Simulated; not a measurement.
# K2Fe2S4, a composed functional: a self-consistent calculation at fixed positions

Program: an electronic-structure code (development build), plane waves with its own PAW datasets. The cell is a slab in vacuum. It was generated, and needn't be a real material.

## Input

Lengths are in Å, energies in eV and positions fractional. Keys for the starting density, mixing and convergence are left out.

```yaml
crystal:
  lattice:
    - [5.874721, 0.0, 0.0]
    - [2.959858, 6.462107, 0.0]
    - [0.0, 0.0, 16.381363]
  atoms:
    - { symbol: K, position: [0.831669, 0.323659, 0.262064] }
    - { symbol: K, position: [0.133356, 0.721398, 0.181359] }
    - { symbol: Fe, position: [0.431512, 0.122186, 0.102092] }
    - { symbol: Fe, position: [0.746477, 0.523774, 0.020833] }
    - { symbol: S, position: [0.338307, 0.827568, 0.061267] }
    - { symbol: S, position: [0.04689, 0.415982, 0.136905] }
    - { symbol: S, position: [0.730277, 0.018782, 0.220163] }
    - { symbol: S, position: [0.432415, 0.615993, 0.30253] }
kpoints:
  mp_grid: { grid: [4, 3, 1], shift: [0.0, 0.0, 0.0] }
magnetization:
  spin_polarized: false
scf:
  occupations: { method: fermi_dirac, width: 0.0216 }
  lower_state_search: "off"
hamiltonian:
  pseudopotentials: { kind: paw }
  xc: { exchange: { rpbe: 0.18, rpw86: 0.82 }, correlation: pbe }
basis:
  ecutwfc: 420
```

## Result

- Free energy: -15759.7349 eV per cell, -1969.9669 eV per atom (its zero depends on the PAW datasets)
- Energy extrapolated to zero smearing: -15759.7092 eV per cell
- Valence electrons: 74
- k-points at the start of the run: 7
- Spin: not polarised

Electrons near each atom are the smooth valence density's integral over a sphere (radii in Å: K 1.40, Fe 1.40, S 1.32). The spheres may overlap, only waves up to 11 Å⁻¹ are summed, and the values aren't ionic charges.

| Atom | Electrons |
|---|---|
| K 1 | 8.07 |
| K 2 | 8.18 |
| Fe 3 | 15.06 |
| Fe 4 | 14.92 |
| S 5 | 5.12 |
| S 6 | 5.24 |
| S 7 | 5.14 |
| S 8 | 5.10 |

Long-wave Fourier components of the smooth valence density, as its integral over the cell times exp(-iG·r), in electrons:

| h k l | d, Å | Re | Im |
|---|---|---|---|
| 0 0 1 | 16.381 | 39.6 | -46.2 |
| 0 0 2 | 8.191 | -0.72 | -31.1 |
| 0 1 0 | 6.462 | -9.40 | -2.31 |
| 0 1 1 | 6.011 | -7.81 | 0.24 |
| 0 1 -1 | 6.011 | -1.27 | -2.37 |
| 0 0 3 | 5.460 | 2.08 | -9.99 |
| 1 1 0 | 5.355 | -4.31 | -11.4 |
| 1 0 0 | 5.341 | -7.84 | 6.37 |
| 1 1 1 | 5.090 | -11.8 | -11.7 |
| 1 1 -1 | 5.090 | -14.0 | -8.88 |
| 1 0 1 | 5.078 | -6.80 | 5.60 |
| 1 0 -1 | 5.078 | -6.71 | 1.29 |
| 0 1 2 | 5.073 | -10.0 | -4.47 |
| 0 1 -2 | 5.073 | -1.72 | 9.16 |

This state isn't known to be the ground state.
